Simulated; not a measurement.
# Cu3NaSe3S, r2SCAN: a self-consistent calculation at fixed positions

Program: an electronic-structure code (development build), plane waves with its own PAW datasets. The cell is a crystal's, with a point defect. It was generated, and needn't be a real material.

## Input

Lengths are in Å, energies in eV and positions fractional. Keys for the starting density, mixing and convergence are left out.

```yaml
crystal:
  lattice:
    - [5.973239, -0.004438, 0.131183]
    - [-0.004438, 5.68557, 0.046904]
    - [0.131183, 0.046904, 5.92866]
  atoms:
    - { symbol: Cu, position: [0.492793, 0.004303, 0.997357] }
    - { symbol: Cu, position: [0.998596, 0.506832, 0.011334] }
    - { symbol: Cu, position: [0.978305, 0.00418, 0.482464] }
    - { symbol: Na, position: [0.997552, 0.008893, 0.003202] }
    - { symbol: Se, position: [0.25245, 0.257056, 0.227352] }
    - { symbol: Se, position: [0.2528, 0.758556, 0.754113] }
    - { symbol: Se, position: [0.757379, 0.742996, 0.251664] }
    - { symbol: S, position: [0.763133, 0.226797, 0.756608] }
kpoints:
  mp_grid: { grid: [3, 3, 3], shift: [0.5, 0.0, 0.5] }
magnetization:
  spin_polarized: false
scf:
  occupations: { method: fermi_dirac }
  lower_state_search: "off"
hamiltonian:
  pseudopotentials: { kind: paw }
  xc: r2scan
total_charge: -2
basis:
  ecutwfc: 500
```

## Result

- Free energy: -38712.4330 eV per cell, -4839.0541 eV per atom (its zero depends on the PAW datasets)
- Energy extrapolated to zero smearing: -38712.3183 eV per cell
- Valence electrons: 122
- k-points at the start of the run: 14
- Spin: not polarised

Electrons near each atom are the smooth valence density's integral over a sphere (radii in Å: Cu 1.40, Na 1.40, Se 1.40, S 1.32). The spheres may overlap, only waves up to 11 Å⁻¹ are summed, and the values aren't ionic charges.

| Atom | Electrons |
|---|---|
| Cu 1 | 18.47 |
| Cu 2 | 18.51 |
| Cu 3 | 18.43 |
| Na 4 | 8.90 |
| Se 5 | 15.15 |
| Se 6 | 15.11 |
| Se 7 | 15.16 |
| S 8 | 5.36 |

Long-wave Fourier components of the smooth valence density, as its integral over the cell times exp(-iG·r), in electrons:

| h k l | d, Å | Re | Im |
|---|---|---|---|
| 1 0 0 | 5.969 | 26.1 | -7.59 |
| 0 0 1 | 5.924 | 28.1 | -12.3 |
| 0 1 0 | 5.685 | 25.6 | 8.79 |
| 1 0 1 | 4.301 | 0.74 | -8.61 |
| 0 1 1 | 4.135 | -17.5 | 0.37 |
| 1 -1 0 | 4.121 | 0.04 | 0.76 |
| 1 0 -1 | 4.115 | -17.9 | -1.16 |
| 1 1 0 | 4.112 | -17.8 | 1.89 |
| 0 1 -1 | 4.069 | 0.16 | -3.37 |
| 1 1 1 | 3.447 | -38.5 | 36.1 |
| 1 -1 1 | 3.413 | -38.3 | -43.1 |
| 1 -1 -1 | 3.354 | -36.5 | 35.1 |
| 1 1 -1 | 3.313 | -41.0 | -38.4 |
| 2 0 0 | 2.984 | 14.5 | 7.84 |

This state isn't known to be the ground state.
